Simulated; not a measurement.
# NaWSe2, a composed functional: a self-consistent calculation at fixed positions

Program: an electronic-structure code (development build), plane waves with its own PAW datasets. The cell is a known structure type with other elements put in, at an estimated volume. It was generated, and needn't be a real material.

## Input

Lengths are in Å, energies in eV and positions fractional. Keys for the starting density, mixing and convergence are left out.

```yaml
crystal:
  lattice:
    - [1.902175, 3.294658, 0.0]
    - [-1.902175, 3.294658, 0.0]
    - [0.0, -2.196439, 6.929916]
  atoms:
    - { symbol: Na, position: [0.5, 0.5, 0.5] }
    - { symbol: W, position: [0.0, 0.0, 0.0] }
    - { symbol: Se, position: [0.2656, 0.2656, 0.7968] }
    - { symbol: Se, position: [0.7344, 0.7344, 0.2032] }
kpoints:
  mp_grid: { grid: [3, 3, 2], shift: [0, 0, 0] }
magnetization:
  spin_polarized: false
scf:
  occupations: { method: fermi_dirac, width: 0.1467 }
hamiltonian:
  pseudopotentials: { kind: paw }
  xc: { exchange: pbe, correlation: pbe, exx: { coeff: 0.34 } }
basis:
  ecutwfc: 420
```

## Result

The hybrid ran on the mesh above. Its free energy and density were then corrected to a 6×6×3 mesh, by adding the change that a PBE run showed between the two meshes.

- Free energy: -22812.3395 eV per cell, -5703.0849 eV per atom (its zero depends on the PAW datasets)
- Valence electrons: 55
- k-points at the start of the run: 8
- Spin: not polarised

Electrons near each atom are the smooth valence density's integral over a sphere (radii in Å: Na 1.40, W 1.40, Se 1.40). The spheres may overlap, only waves up to 11 Å⁻¹ are summed, and the values aren't ionic charges.

| Atom | Electrons |
|---|---|
| Na 1 | 8.24 |
| W 2 | 12.26 |
| Se 3 | 15.26 |
| Se 4 | 15.26 |

Long-wave Fourier components of the smooth valence density, as its integral over the cell times exp(-iG·r), in electrons:

| h k l | d, Å | Re | Im |
|---|---|---|---|
| 0 0 1 | 6.930 | 12.5 | 0.00 |
| 0 0 2 | 3.465 | -4.50 | 0.00 |
| 0 1 0 | 3.254 | -1.13 | 0.00 |
| 1 0 0 | 3.254 | -1.13 | 0.00 |
| 1 1 -1 | 3.254 | -1.05 | 0.00 |
| 0 1 -1 | 3.141 | -7.63 | 0.00 |
| 1 0 -1 | 3.141 | -7.63 | 0.00 |
| 1 1 0 | 3.141 | -7.54 | 0.00 |
| 0 1 1 | 2.783 | 32.1 | 0.00 |
| 1 0 1 | 2.783 | 32.1 | 0.00 |
| 1 1 -2 | 2.783 | 32.3 | 0.00 |
| 0 1 -2 | 2.582 | -9.44 | 0.00 |
| 1 0 -2 | 2.582 | -9.44 | 0.00 |
| 1 1 1 | 2.582 | -9.41 | 0.00 |

This state isn't known to be the ground state.
